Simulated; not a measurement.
# Nb2P2S2, PBE: a self-consistent calculation at fixed positions

Program: an electronic-structure code (development build), plane waves with its own PAW datasets. The cell is a slab in vacuum. It was generated, and needn't be a real material.

## Input

Lengths are in Å, energies in eV and positions fractional. Keys for the starting density, mixing and convergence are left out.

```yaml
crystal:
  lattice:
    - [4.824095, 0.0, 0.0]
    - [-2.445145, -6.440463, 0.0]
    - [0.0, 0.0, 13.214139]
  atoms:
    - { symbol: Nb, position: [0.630318, 0.353964, 0.217022] }
    - { symbol: Nb, position: [0.354595, 0.746582, 0.031911] }
    - { symbol: P, position: [0.301296, 0.11822, 0.133909] }
    - { symbol: P, position: [0.803113, 0.084253, 0.117327] }
    - { symbol: S, position: [0.221968, 0.545892, 0.204697] }
    - { symbol: S, position: [0.790742, 0.609303, 0.06857] }
kpoints:
  mp_grid: { grid: [4, 3, 1], shift: [0.0, 0.5, 0.0] }
magnetization:
  spin_polarized: false
scf:
  occupations: { method: fermi_dirac }
  lower_state_search: "off"
hamiltonian:
  pseudopotentials: { kind: paw }
  xc: pbe
basis:
  ecutwfc: 420
```

## Result

- Free energy: -12417.2075 eV per cell, -2069.5346 eV per atom (its zero depends on the PAW datasets)
- Energy extrapolated to zero smearing: -12417.0860 eV per cell
- Valence electrons: 48
- k-points at the start of the run: 7
- Spin: not polarised

Electrons near each atom are the smooth valence density's integral over a sphere (radii in Å: Nb 1.40, P 1.39, S 1.32). The spheres may overlap, only waves up to 11 Å⁻¹ are summed, and the values aren't ionic charges.

| Atom | Electrons |
|---|---|
| Nb 1 | 11.45 |
| Nb 2 | 11.02 |
| P 3 | 4.83 |
| P 4 | 4.37 |
| S 5 | 5.22 |
| S 6 | 5.29 |

Long-wave Fourier components of the smooth valence density, as its integral over the cell times exp(-iG·r), in electrons:

| h k l | d, Å | Re | Im |
|---|---|---|---|
| 0 0 1 | 13.214 | 28.4 | -29.5 |
| 0 0 2 | 6.607 | -1.05 | -23.8 |
| 0 1 0 | 6.441 | -9.17 | 2.13 |
| 0 1 1 | 5.789 | -8.52 | 16.4 |
| 0 1 -1 | 5.789 | 4.54 | 0.46 |
| 0 1 2 | 4.612 | 5.83 | 18.3 |
| 0 1 -2 | 4.612 | 6.86 | 14.4 |
| 1 -1 0 | 4.525 | -8.23 | -3.20 |
| 1 0 0 | 4.510 | -10.2 | -0.61 |
| 0 0 3 | 4.405 | -4.37 | -3.32 |
| 1 -1 1 | 4.281 | -11.4 | 5.02 |
| 1 -1 -1 | 4.281 | -0.17 | -1.91 |
| 1 0 1 | 4.268 | -3.10 | 3.38 |
| 1 0 -1 | 4.268 | -8.02 | -8.96 |

This state isn't known to be the ground state.
